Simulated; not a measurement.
# B6Pu, PBEsol: a self-consistent calculation at fixed positions

Program: an electronic-structure code (development build), plane waves with its own PAW datasets. The cell matches entry 2310112 of the Crystallography Open Database, at 1.001 times its volume per atom.

## Input

Lengths are in Å, energies in eV and positions fractional. Keys for the starting density, mixing and convergence are left out.

```yaml
crystal:
  lattice:
    - [4.14152902, 0.0, 0.0]
    - [0.0, 4.14152902, 0.0]
    - [0.0, 0.0, 4.14152902]
  atoms:
    - { symbol: B, position: [0.207, 0.5, 0.5] }
    - { symbol: B, position: [0.5, 0.207, 0.5] }
    - { symbol: B, position: [0.793, 0.5, 0.5] }
    - { symbol: B, position: [0.5, 0.793, 0.5] }
    - { symbol: B, position: [0.5, 0.5, 0.207] }
    - { symbol: B, position: [0.5, 0.5, 0.793] }
    - { symbol: Pu, position: [0.0, 0.0, 0.0] }
kpoints:
  mp_grid: { grid: [4, 4, 4], shift: [0.0, 0.0, 0.0] }
magnetization:
  spin_polarized: false
scf:
  occupations: { method: gaussian, width: 0.281 }
  lower_state_search: "off"
hamiltonian:
  pseudopotentials: { kind: paw }
  xc: pbesol
basis:
  ecutwfc: 420
```

## Result

- Free energy: -15795.6046 eV per cell, -2256.5149 eV per atom (its zero depends on the PAW datasets)
- Energy extrapolated to zero smearing: -15795.2803 eV per cell
- Valence electrons: 34
- k-points at the start of the run: 10
- Spin: not polarised

Electrons near each atom are the smooth valence density's integral over a sphere (radii in Å: B 1.15, Pu 1.40). The spheres may overlap, only waves up to 11 Å⁻¹ are summed, and the values aren't ionic charges.

| Atom | Electrons |
|---|---|
| B 1 | 3.64 |
| B 2 | 3.64 |
| B 3 | 3.64 |
| B 4 | 3.64 |
| B 5 | 3.64 |
| B 6 | 3.64 |
| Pu 7 | 13.12 |

Long-wave Fourier components of the smooth valence density, as the integral over the cell of the density times exp(-iG·r), in electrons:

| h k l | d, Å | Re | Im |
|---|---|---|---|
| 0 0 1 | 4.141 | 3.27 | 0.00 |
| 0 1 0 | 4.141 | 3.27 | 0.00 |
| 1 0 0 | 4.141 | 3.27 | 0.00 |
| 0 1 1 | 2.929 | 8.42 | 0.00 |
| 0 1 -1 | 2.929 | 8.42 | 0.00 |
| 1 0 1 | 2.929 | 8.42 | 0.00 |
| 1 0 -1 | 2.929 | 8.42 | 0.00 |
| 1 1 0 | 2.929 | 8.42 | 0.00 |
| 1 -1 0 | 2.929 | 8.42 | 0.00 |
| 1 1 1 | 2.391 | 6.68 | 0.00 |
| 1 1 -1 | 2.391 | 6.68 | 0.00 |
| 1 -1 1 | 2.391 | 6.68 | 0.00 |
| 1 -1 -1 | 2.391 | 6.68 | 0.00 |
| 0 0 2 | 2.071 | 5.29 | 0.00 |

This state isn't known to be the ground state.
